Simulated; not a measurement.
# Ti2Al2O2C2, r2SCAN: a self-consistent calculation at fixed positions

Program: an electronic-structure code (development build), plane waves with its own PAW datasets. The cell is a known structure type with other elements put in, then strained and with its atoms displaced. It was generated, and needn't be a real material.

## Input

Lengths are in Å, energies in eV and positions fractional. Keys for the starting density, mixing and convergence are left out.

```yaml
crystal:
  lattice:
    - [1.514661, 2.620138, 0.025288]
    - [-1.520233, 2.623355, 0.00153]
    - [0.075018, -1.70015, 9.247437]
  atoms:
    - { symbol: Ti, position: [0.033026, 0.993039, 0.009715] }
    - { symbol: Ti, position: [0.520679, 0.451058, 0.50561] }
    - { symbol: Al, position: [0.753978, 0.695587, 0.223761] }
    - { symbol: Al, position: [0.307405, 0.288462, 0.778943] }
    - { symbol: O, position: [0.19032, 0.16031, 0.615231] }
    - { symbol: O, position: [0.807757, 0.754375, 0.412372] }
    - { symbol: C, position: [0.704874, 0.593226, 0.866989] }
    - { symbol: C, position: [0.412438, 0.39312, 0.134036] }
kpoints:
  mp_grid: { grid: [7, 7, 2], shift: [0.0, 0.0, 0.5] }
magnetization:
  spin_polarized: false
scf:
  occupations: { method: fermi_dirac }
  lower_state_search: "off"
hamiltonian:
  pseudopotentials: { kind: paw }
  xc: r2scan
basis:
  ecutwfc: 500
```

## Result

- Free energy: -7734.7448 eV per cell, -966.8431 eV per atom (its zero depends on the PAW datasets)
- Energy extrapolated to zero smearing: -7734.6770 eV per cell
- Valence electrons: 50
- k-points at the start of the run: 49
- Spin: not polarised

Electrons near each atom are the smooth valence density's integral over a sphere (radii in Å: Ti 1.40, Al 1.40, O 0.95, C 1.06). The spheres may overlap, only waves up to 11 Å⁻¹ are summed, and the values aren't ionic charges.

| Atom | Electrons |
|---|---|
| Ti 1 | 11.82 |
| Ti 2 | 12.07 |
| Al 3 | 3.94 |
| Al 4 | 4.66 |
| O 5 | 6.04 |
| O 6 | 5.99 |
| C 7 | 4.24 |
| C 8 | 4.33 |

Long-wave Fourier components of the smooth valence density, as its integral over the cell times exp(-iG·r), in electrons:

| h k l | d, Å | Re | Im |
|---|---|---|---|
| 0 0 1 | 9.255 | -3.25 | 0.53 |
| 0 0 2 | 4.628 | 18.3 | -2.31 |
| 0 0 3 | 3.085 | -2.12 | -1.31 |
| 1 0 0 | 2.617 | 0.22 | 0.49 |
| 0 1 0 | 2.615 | -1.23 | -1.28 |
| 1 1 -1 | 2.607 | -0.81 | -0.22 |
| 0 1 -1 | 2.587 | 5.39 | 0.53 |
| 1 1 0 | 2.581 | 6.25 | -1.69 |
| 1 0 -1 | 2.570 | 6.21 | -2.40 |
| 1 0 1 | 2.470 | 10.7 | -1.35 |
| 0 1 1 | 2.452 | 11.0 | 1.93 |
| 1 1 -2 | 2.444 | 11.2 | 3.69 |
| 0 1 -2 | 2.384 | 9.75 | 2.19 |
| 1 1 1 | 2.380 | 9.96 | -1.72 |

This state isn't known to be the ground state.
